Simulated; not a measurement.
# Bi4MnS7, r2SCAN: a self-consistent calculation at fixed positions

Program: an electronic-structure code (development build), plane waves with its own PAW datasets. The cell is strained, with displaced atoms. It was generated, and needn't be a real material.

## Input

Lengths are in Å, energies in eV and positions fractional. Keys for the starting density, mixing and convergence are left out.

```yaml
crystal:
  lattice:
    - [-0.001058, 3.981356, -0.000537]
    - [6.484045, -1.9924, -0.00092]
    - [3.027201, 0.000743, -11.484117]
  atoms:
    - { symbol: Bi, position: [0.121312, 0.233703, 0.071638] }
    - { symbol: Bi, position: [0.9094, 0.760847, 0.938924] }
    - { symbol: Bi, position: [0.391994, 0.68231, 0.324284] }
    - { symbol: Bi, position: [0.635531, 0.351876, 0.664868] }
    - { symbol: Mn, position: [0.974024, 0.00654, 0.496675] }
    - { symbol: S, position: [0.923464, 0.914024, 0.305713] }
    - { symbol: S, position: [0.018696, 0.023536, 0.713477] }
    - { symbol: S, position: [0.242653, 0.51412, 0.859785] }
    - { symbol: S, position: [0.77652, 0.517946, 0.138114] }
    - { symbol: S, position: [0.327776, 0.722178, 0.555108] }
    - { symbol: S, position: [0.592988, 0.327701, 0.46254] }
    - { symbol: S, position: [0.500639, 0.000854, 0.012157] }
kpoints:
  mp_grid: { grid: [5, 3, 2], shift: [0.0, 0.0, 0.5] }
magnetization:
  spin_polarized: false
scf:
  occupations: { method: cold, width: 0.0143 }
  lower_state_search: "off"
hamiltonian:
  pseudopotentials: { kind: paw }
  xc: r2scan
basis:
  ecutwfc: 500
```

## Result

- Free energy: -59889.4938 eV per cell, -4990.7912 eV per atom (its zero depends on the PAW datasets)
- Energy extrapolated to zero smearing: -59889.4932 eV per cell
- Valence electrons: 117
- k-points at the start of the run: 15
- Spin: not polarised

Electrons near each atom are the smooth valence density's integral over a sphere (radii in Å: Bi 1.40, Mn 1.40, S 1.32). The spheres may overlap, only waves up to 11 Å⁻¹ are summed, and the values aren't ionic charges.

| Atom | Electrons |
|---|---|
| Bi 1 | 12.64 |
| Bi 2 | 12.72 |
| Bi 3 | 12.85 |
| Bi 4 | 12.63 |
| Mn 5 | 13.94 |
| S 6 | 5.60 |
| S 7 | 5.24 |
| S 8 | 5.23 |
| S 9 | 5.32 |
| S 10 | 5.19 |
| S 11 | 5.32 |
| S 12 | 5.36 |

Long-wave Fourier components of the smooth valence density, as its integral over the cell times exp(-iG·r), in electrons:

| h k l | d, Å | Re | Im |
|---|---|---|---|
| 0 0 1 | 11.484 | -3.43 | -1.18 |
| 0 1 0 | 6.269 | 4.06 | 4.19 |
| 0 1 1 | 6.209 | 2.76 | -1.17 |
| 0 0 2 | 5.742 | 19.6 | -2.10 |
| 0 1 -1 | 4.993 | -14.7 | 1.91 |
| 0 1 2 | 4.903 | -13.1 | -0.92 |
| 0 0 3 | 3.828 | 11.6 | -0.61 |
| 1 -1 0 | 3.795 | 19.7 | -0.70 |
| 1 0 0 | 3.794 | 12.0 | 1.67 |
| 0 1 -2 | 3.781 | 40.5 | -3.68 |
| 0 1 3 | 3.716 | -29.9 | 1.16 |
| 1 -1 -1 | 3.689 | -15.0 | -0.40 |
| 1 0 1 | 3.689 | 0.73 | -1.86 |
| 1 -1 1 | 3.524 | 13.4 | -3.36 |

This state isn't known to be the ground state.
